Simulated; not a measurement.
# AuSb2, PBE with spin-orbit coupling: a self-consistent calculation at fixed positions

Program: an electronic-structure code (development build), plane waves with its own PAW datasets. The cell matches entry 9009002 of the Crystallography Open Database, at 1.018 times its volume per atom.

## Input

Lengths are in Å, energies in eV and positions fractional. Keys for the starting density, mixing and convergence are left out.

```yaml
crystal:
  lattice:
    - [0.0, 3.3473, 3.3473]
    - [3.3473, 0.0, 3.3473]
    - [3.3473, 3.3473, 0.0]
  atoms:
    - { symbol: Au, position: [0.0, 0.0, 0.0] }
    - { symbol: Sb, position: [0.25, 0.25, 0.25] }
    - { symbol: Sb, position: [0.75, 0.75, 0.75] }
kpoints:
  mp_grid: { grid: [5, 5, 5], shift: [0.0, 0.0, 0.0] }
magnetization:
  noncollinear: true
  spin_orbit: true
scf:
  occupations: { method: fermi_dirac, width: 0.0343 }
hamiltonian:
  pseudopotentials: { kind: paw_fr }
  xc: pbe
basis:
  ecutwfc: 420
```

## Result

- Free energy: -26160.2622 eV per cell, -8720.0874 eV per atom (its zero depends on the PAW datasets)
- Energy extrapolated to zero smearing: -26160.2569 eV per cell
- Valence electrons: 49
- k-points at the start of the run: 10
- Spin: spinor wavefunctions, with every site's spin moment under 0.01 μB

Electrons near each atom are the smooth valence density's integral over a sphere (radii in Å: Au 1.40, Sb 1.40). The spheres may overlap, only waves up to 11 Å⁻¹ are summed, and the values aren't ionic charges.

| Atom | Electrons |
|---|---|
| Au 1 | 17.91 |
| Sb 2 | 13.04 |
| Sb 3 | 13.04 |

Long-wave Fourier components of the smooth valence density, as its integral over the cell times exp(-iG·r), in electrons:

| h k l | d, Å | Re | Im |
|---|---|---|---|
| 0 0 1 | 3.865 | 14.0 | 0.00 |
| 0 1 0 | 3.865 | 14.0 | 0.00 |
| 1 0 0 | 3.865 | 14.0 | 0.00 |
| 1 1 1 | 3.865 | 14.0 | 0.00 |
| 0 1 1 | 3.347 | -6.49 | 0.00 |
| 1 0 1 | 3.347 | -6.49 | 0.00 |
| 1 1 0 | 3.347 | -6.49 | 0.00 |
| 1 1 2 | 2.367 | 23.2 | 0.00 |
| 1 -1 0 | 2.367 | 23.2 | 0.00 |
| 0 1 -1 | 2.367 | 23.2 | 0.00 |
| 1 0 -1 | 2.367 | 23.2 | 0.00 |
| 1 2 1 | 2.367 | 23.2 | 0.00 |
| 2 1 1 | 2.367 | 23.2 | 0.00 |
| 0 1 2 | 2.018 | 7.04 | 0.00 |

This state isn't known to be the ground state.
